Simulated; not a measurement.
# LiP2Ir2, PBE: a self-consistent calculation at fixed positions

Program: an electronic-structure code (development build), plane waves with its own PAW datasets. The cell is a known structure type with other elements put in, then strained and with its atoms displaced. It was generated, and needn't be a real material.

## Input

Lengths are in Å, energies in eV and positions fractional. Keys for the starting density, mixing and convergence are left out.

```yaml
crystal:
  lattice:
    - [-0.013663, 3.993263, -0.036023]
    - [3.912814, -0.013663, -0.014487]
    - [1.967284, 2.033833, -4.984742]
  atoms:
    - { symbol: Li, position: [0.016176, 0.982668, 0.989153] }
    - { symbol: P, position: [0.38133, 0.383361, 0.231449] }
    - { symbol: P, position: [0.626425, 0.640425, 0.754822] }
    - { symbol: Ir, position: [0.758478, 0.249663, 0.495896] }
    - { symbol: Ir, position: [0.257177, 0.764677, 0.507763] }
kpoints:
  mp_grid: { grid: [5, 5, 4], shift: [0.5, 0.5, 0.0] }
magnetization:
  spin_polarized: false
scf:
  occupations: { method: fermi_dirac }
  lower_state_search: "off"
hamiltonian:
  pseudopotentials: { kind: paw }
  xc: pbe
basis:
  ecutwfc: 420
```

## Result

- Free energy: -25589.3664 eV per cell, -5117.8733 eV per atom (its zero depends on the PAW datasets)
- Energy extrapolated to zero smearing: -25589.3446 eV per cell
- Valence electrons: 47
- k-points at the start of the run: 51
- Spin: not polarised

Electrons near each atom are the smooth valence density's integral over a sphere (radii in Å: Li 1.40, P 1.39, Ir 1.40). The spheres may overlap, only waves up to 11 Å⁻¹ are summed, and the values aren't ionic charges.

| Atom | Electrons |
|---|---|
| Li 1 | 2.53 |
| P 2 | 5.11 |
| P 3 | 5.29 |
| Ir 4 | 16.33 |
| Ir 5 | 16.33 |

Long-wave Fourier components of the smooth valence density, as its integral over the cell times exp(-iG·r), in electrons:

| h k l | d, Å | Re | Im |
|---|---|---|---|
| 0 0 1 | 4.959 | -24.7 | 0.51 |
| 1 0 1 | 3.727 | -0.93 | -0.18 |
| 1 0 0 | 3.681 | -1.44 | -0.13 |
| 0 1 1 | 3.649 | -3.79 | 0.60 |
| 0 1 0 | 3.631 | -0.23 | 0.43 |
| 1 -1 0 | 2.804 | -13.9 | -0.14 |
| 1 1 1 | 2.785 | -13.7 | 1.93 |
| 1 0 2 | 2.569 | 1.91 | 0.24 |
| 0 1 2 | 2.534 | 4.88 | 0.28 |
| 1 0 -1 | 2.524 | 2.34 | -0.35 |
| 0 1 -1 | 2.516 | 2.89 | -0.10 |
| 0 0 2 | 2.479 | 15.3 | -0.33 |
| 1 -1 1 | 2.449 | 17.3 | -0.49 |
| 1 1 2 | 2.447 | 17.3 | -1.59 |

This state isn't known to be the ground state.
